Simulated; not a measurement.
# CaCrO2, a composed functional: a self-consistent calculation at fixed positions

Program: an electronic-structure code (development build), plane waves with its own PAW datasets. The cell is a known structure type with other elements put in, at an estimated volume. It was generated, and needn't be a real material.

## Input

Lengths are in Å, energies in eV and positions fractional. Keys for the starting density, mixing and convergence are left out.

```yaml
crystal:
  lattice:
    - [3.963706, 0.0, 0.0]
    - [0.0, 3.963706, 0.0]
    - [0.0, 0.0, 3.417192]
  atoms:
    - { symbol: Ca, position: [0.5, 0.5, 0.5] }
    - { symbol: Cr, position: [0.0, 0.0, 0.0], spin: 3.0 }
    - { symbol: O, position: [0.5, 0.0, 0.0] }
    - { symbol: O, position: [0.0, 0.5, 0.0] }
kpoints:
  mp_grid: { grid: [5, 5, 5], shift: [0, 0, 0] }
magnetization:
  spin_polarized: true
scf:
  occupations: { method: gaussian, width: 0.1452 }
hamiltonian:
  pseudopotentials: { kind: paw }
  xc:
    exchange: pbe
    correlation: pbe
    exx: [{ coeff: 0.334, omega: 0.513 }, { coeff: 0.048 }]
basis:
  ecutwfc: 420
```

## Result

- Free energy: -6333.1251 eV per cell, -1583.2813 eV per atom (its zero depends on the PAW datasets)
- Energy extrapolated to zero smearing: -6333.1251 eV per cell
- Valence electrons: 36
- k-points at the start of the run: 18
- Spin: collinear
- Total spin moment of the cell: about 4.0 μB

Electrons near each atom are the smooth valence density's integral over a sphere (radii in Å: Ca 1.40, Cr 1.40, O 0.95). The spheres may overlap, only waves up to 11 Å⁻¹ are summed, and the values aren't ionic charges. The spin moments are the program's own, from other spheres that don't overlap.

| Atom | Electrons | Spin moment, μB |
|---|---|---|
| Ca 1 | 8.39 | 0.02 |
| Cr 2 | 13.74 | 2.92 |
| O 3 | 5.75 | 0.04 |
| O 4 | 5.75 | 0.04 |

Long-wave Fourier components of the smooth valence density, as its integral over the cell times exp(-iG·r), in electrons:

| h k l | d, Å | Re | Im |
|---|---|---|---|
| 0 1 0 | 3.964 | 3.95 | 0.00 |
| 1 0 0 | 3.964 | 3.95 | 0.00 |
| 0 0 1 | 3.417 | 13.8 | 0.00 |
| 1 1 0 | 2.803 | 5.49 | 0.00 |
| 1 -1 0 | 2.803 | 5.49 | 0.00 |
| 0 1 1 | 2.588 | 13.4 | 0.00 |
| 0 1 -1 | 2.588 | 13.4 | 0.00 |
| 1 0 1 | 2.588 | 13.4 | 0.00 |
| 1 0 -1 | 2.588 | 13.4 | 0.00 |
| 1 1 1 | 2.167 | -3.47 | 0.00 |
| 1 1 -1 | 2.167 | -3.47 | 0.00 |
| 1 -1 1 | 2.167 | -3.47 | 0.00 |
| 1 -1 -1 | 2.167 | -3.47 | 0.00 |
| 0 2 0 | 1.982 | 16.2 | 0.00 |

This state isn't known to be the ground state.
